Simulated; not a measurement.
# Ga2N2, r2SCAN: a self-consistent calculation at fixed positions

Program: an electronic-structure code (development build), plane waves with its own PAW datasets. The cell is a known structure type with other elements put in, at an estimated volume, with no exact symmetry. It was generated, and needn't be a real material.

## Input

Lengths are in Å, energies in eV and positions fractional. Keys for the starting density, mixing and convergence are left out.

```yaml
crystal:
  lattice:
    - [1.52078333, 2.77422131, -0.0740645]
    - [-1.59271382, 2.81575016, -0.05320061]
    - [-0.03389302, -0.11936505, 5.2399904]
  atoms:
    - { symbol: Ga, position: [0.16746, 0.412934, 0.982721] }
    - { symbol: Ga, position: [0.64745, 0.682965, 0.51885] }
    - { symbol: "N", position: [0.324771, 0.361927, 0.405632] }
    - { symbol: "N", position: [0.629565, 0.687409, 0.850181] }
kpoints:
  mp_grid: { grid: [7, 6, 4], shift: [0.5, 0.0, 0.5] }
magnetization:
  spin_polarized: false
scf:
  occupations: { method: gaussian, width: 0.0342 }
  lower_state_search: "off"
hamiltonian:
  pseudopotentials: { kind: paw }
  xc: r2scan
basis:
  ecutwfc: 500
```

## Result

- Free energy: -8350.2097 eV per cell, -2087.5524 eV per atom (its zero depends on the PAW datasets)
- Energy extrapolated to zero smearing: -8350.2097 eV per cell
- Valence electrons: 36
- k-points at the start of the run: 84
- Spin: not polarised

Electrons near each atom are the smooth valence density's integral over a sphere (radii in Å: Ga 1.40, N 1.02). The spheres may overlap, only waves up to 11 Å⁻¹ are summed, and the values aren't ionic charges.

| Atom | Electrons |
|---|---|
| Ga 1 | 13.13 |
| Ga 2 | 13.49 |
| N 3 | 5.00 |
| N 4 | 5.39 |

Long-wave Fourier components of the smooth valence density, as its integral over the cell times exp(-iG·r), in electrons:

| h k l | d, Å | Re | Im |
|---|---|---|---|
| 0 0 1 | 5.236 | -1.13 | 3.63 |
| 1 1 0 | 2.792 | -14.5 | -3.40 |
| 0 1 0 | 2.750 | -14.3 | 3.97 |
| 1 0 0 | 2.688 | -4.60 | -1.02 |
| 0 0 2 | 2.618 | 16.5 | 5.76 |
| 1 1 -1 | 2.512 | -7.12 | 8.75 |
| 0 1 -1 | 2.445 | 1.14 | -7.03 |
| 1 0 -1 | 2.425 | 11.7 | -8.89 |
| 0 1 1 | 2.425 | -6.44 | -9.04 |
| 1 1 1 | 2.418 | 1.10 | 5.51 |
| 1 0 1 | 2.359 | 5.42 | -10.8 |
| 1 1 -2 | 1.955 | -7.12 | 0.67 |
| 1 0 -2 | 1.908 | -3.30 | -1.22 |
| 0 1 -2 | 1.906 | -10.4 | 3.87 |

This state isn't known to be the ground state.
